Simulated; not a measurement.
# Ca12O12, PBE +U: a self-consistent calculation at fixed positions

Program: an electronic-structure code (development build), plane waves with its own PAW datasets. The cell is a crystal's, with a point defect. It was generated, and needn't be a real material.

## Input

Lengths are in Å, energies in eV and positions fractional. Keys for the starting density, mixing and convergence are left out.

```yaml
crystal:
  lattice:
    - [0.0, 4.81105063, 4.81105063]
    - [4.81105063, 0.0, 4.81105063]
    - [7.21657595, 7.21657595, 0.0]
  atoms:
    - { symbol: Ca, position: [0.0, 0.0, 0.0] }
    - { symbol: Ca, position: [0.0, 0.0, 0.333333333] }
    - { symbol: Ca, position: [0.012972678, 0.012972678, 0.658018215] }
    - { symbol: Ca, position: [0.012972678, 0.487027322, 0.008648452] }
    - { symbol: Ca, position: [0.0, 0.5, 0.333333333] }
    - { symbol: Ca, position: [0.012972678, 0.487027322, 0.658018215] }
    - { symbol: Ca, position: [0.487027322, 0.012972678, 0.008648452] }
    - { symbol: Ca, position: [0.5, 0.0, 0.333333333] }
    - { symbol: Ca, position: [0.487027322, 0.012972678, 0.658018215] }
    - { symbol: Ca, position: [0.487027322, 0.487027322, 0.008648452] }
    - { symbol: Ca, position: [0.5, 0.5, 0.333333333] }
    - { symbol: Ca, position: [0.5, 0.5, 0.666666667] }
    - { symbol: O, position: [0.25, 0.25, 0.166666667] }
    - { symbol: O, position: [0.25, 0.25, 0.5] }
    - { symbol: O, position: [0.25, 0.25, 0.833333333] }
    - { symbol: O, position: [0.25, 0.75, 0.166666667] }
    - { symbol: O, position: [0.25, 0.75, 0.5] }
    - { symbol: O, position: [0.25, 0.75, 0.833333333] }
    - { symbol: O, position: [0.75, 0.25, 0.166666667] }
    - { symbol: O, position: [0.75, 0.25, 0.5] }
    - { symbol: O, position: [0.75, 0.25, 0.833333333] }
    - { symbol: O, position: [0.75, 0.75, 0.166666667] }
    - { symbol: O, position: [0.75, 0.75, 0.5] }
    - { symbol: O, position: [0.75, 0.75, 0.833333333], spin: 1.0 }
kpoints:
  mp_grid: { grid: [3, 3, 2], shift: [0.5, 0.5, 0.0] }
magnetization:
  spin_polarized: true
scf:
  occupations: { method: fermi_dirac, width: 0.0251 }
hamiltonian:
  pseudopotentials: { kind: paw }
  xc: pbe
  hubbard:
    projectors: all-electron-ortho-atomic
    sites: [{ species: O, l: p, u_eff: 7.97 }]
basis:
  ecutwfc: 420
total_charge: 1
```

## Result

- Free energy: -28638.5762 eV per cell, -1193.2740 eV per atom (its zero depends on the PAW datasets)
- Energy extrapolated to zero smearing: -28638.5762 eV per cell
- Valence electrons: 191
- k-points at the start of the run: 8
- Spin: collinear
- Total spin moment of the cell: about 1.0 μB

Electrons near each atom are the smooth valence density's integral over a sphere (radii in Å: Ca 1.40, O 0.95). The spheres may overlap, only waves up to 11 Å⁻¹ are summed, and the values aren't ionic charges. The spin moments are the program's own, from other spheres that don't overlap.

| Atom | Electrons | Spin moment, μB |
|---|---|---|
| Ca 1 | 8.58 | 0.00 |
| Ca 2 | 8.58 | 0.00 |
| Ca 3 | 8.59 | 0.00 |
| Ca 4 | 8.59 | 0.00 |
| Ca 5 | 8.58 | 0.00 |
| Ca 6 | 8.59 | 0.00 |
| Ca 7 | 8.59 | 0.00 |
| Ca 8 | 8.58 | 0.00 |
| Ca 9 | 8.59 | 0.00 |
| Ca 10 | 8.59 | 0.00 |
| Ca 11 | 8.58 | 0.00 |
| Ca 12 | 8.58 | 0.00 |
| O 13 | 5.81 | 0.00 |
| O 14 | 5.81 | 0.00 |
| O 15 | 5.76 | 0.00 |
| O 16 | 5.76 | 0.00 |
| O 17 | 5.76 | 0.00 |
| O 18 | 5.76 | 0.00 |
| O 19 | 5.76 | 0.00 |
| O 20 | 5.76 | 0.00 |
| O 21 | 5.76 | 0.00 |
| O 22 | 5.76 | 0.00 |
| O 23 | 5.76 | 0.00 |
| O 24 | 5.47 | 0.89 |

Long-wave Fourier components of the smooth valence density, as its integral over the cell times exp(-iG·r), in electrons:

| h k l | d, Å | Re | Im |
|---|---|---|---|
| 0 0 1 | 8.333 | -1.39 | -2.40 |
| 1 1 1 | 5.892 | 1.68 | 2.91 |
| 0 1 1 | 5.555 | 1.56 | -0.90 |
| 1 0 1 | 5.555 | 1.56 | -0.90 |
| 0 1 0 | 5.555 | 0.00 | -4.19 |
| 1 0 0 | 5.555 | 0.00 | -4.19 |
| 1 1 2 | 4.811 | -1.89 | 3.28 |
| 1 1 0 | 4.811 | 0.26 | 0.00 |
| 0 0 2 | 4.167 | 2.03 | -3.51 |
| 0 1 2 | 4.042 | -0.64 | -0.37 |
| 1 0 2 | 4.042 | -0.64 | -0.37 |
| 0 1 -1 | 4.042 | -1.87 | -1.08 |
| 1 0 -1 | 4.042 | -1.87 | -1.08 |
| 1 1 3 | 3.402 | 0.10 | 0.00 |

This state isn't known to be the ground state.
